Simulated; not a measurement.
# K4S4Mn2, PBE: a self-consistent calculation at fixed positions

Program: an electronic-structure code (development build), plane waves with its own PAW datasets. The cell is a known structure type with other elements put in, then strained and with its atoms displaced. It was generated, and needn't be a real material.

## Input

Lengths are in Å, energies in eV and positions fractional. Keys for the starting density, mixing and convergence are left out.

```yaml
crystal:
  lattice:
    - [-0.037856, 0.075746, 6.451907]
    - [6.77821, 0.033103, -0.042336]
    - [3.438901, 6.483464, -3.168132]
  atoms:
    - { symbol: K, position: [0.134034, 0.20086, 0.283122] }
    - { symbol: K, position: [0.848258, 0.82705, 0.688334] }
    - { symbol: K, position: [0.34773, 0.476863, 0.704613] }
    - { symbol: K, position: [0.642848, 0.514622, 0.297774] }
    - { symbol: S, position: [0.893815, 0.291039, 0.781602] }
    - { symbol: S, position: [0.092934, 0.719332, 0.200842] }
    - { symbol: S, position: [0.593556, 0.096534, 0.200357] }
    - { symbol: S, position: [0.407833, 0.922131, 0.797066] }
    - { symbol: Mn, position: [0.252108, 0.009164, 0.985886] }
    - { symbol: Mn, position: [0.763226, 0.005787, 0.996713] }
kpoints:
  mp_grid: { grid: [3, 3, 3], shift: [0.5, 0.0, 0.5] }
magnetization:
  spin_polarized: false
scf:
  occupations: { method: fermi_dirac }
  lower_state_search: "off"
hamiltonian:
  pseudopotentials: { kind: paw }
  xc: pbe
basis:
  ecutwfc: 420
```

## Result

- Free energy: -17562.8849 eV per cell, -1756.2885 eV per atom (its zero depends on the PAW datasets)
- Energy extrapolated to zero smearing: -17562.6551 eV per cell
- Valence electrons: 90
- k-points at the start of the run: 14
- Spin: not polarised

Electrons near each atom are the smooth valence density's integral over a sphere (radii in Å: K 1.40, S 1.32, Mn 1.40). The spheres may overlap, only waves up to 11 Å⁻¹ are summed, and the values aren't ionic charges.

| Atom | Electrons |
|---|---|
| K 1 | 7.83 |
| K 2 | 7.83 |
| K 3 | 7.83 |
| K 4 | 7.83 |
| S 5 | 5.30 |
| S 6 | 5.28 |
| S 7 | 5.26 |
| S 8 | 5.29 |
| Mn 9 | 14.29 |
| Mn 10 | 14.33 |

Long-wave Fourier components of the smooth valence density, as its integral over the cell times exp(-iG·r), in electrons:

| h k l | d, Å | Re | Im |
|---|---|---|---|
| 0 0 1 | 6.503 | 24.3 | 1.27 |
| 0 1 1 | 6.035 | 24.6 | 0.61 |
| 0 1 0 | 5.986 | 24.2 | -2.61 |
| 1 0 0 | 5.835 | 1.01 | 0.59 |
| 1 0 -1 | 5.724 | -0.46 | -0.63 |
| 1 -1 -1 | 4.701 | 0.69 | -0.43 |
| 1 1 0 | 4.644 | 0.57 | 0.81 |
| 1 -1 0 | 3.829 | 7.92 | 0.87 |
| 1 1 1 | 3.823 | -5.95 | -0.96 |
| 1 -1 -2 | 3.791 | -6.88 | 0.08 |
| 1 1 -1 | 3.737 | 6.60 | -0.07 |
| 0 1 2 | 3.669 | 31.7 | 2.46 |
| 1 0 1 | 3.639 | 1.21 | -1.56 |
| 0 1 -1 | 3.636 | 31.7 | -3.58 |

This state isn't known to be the ground state.
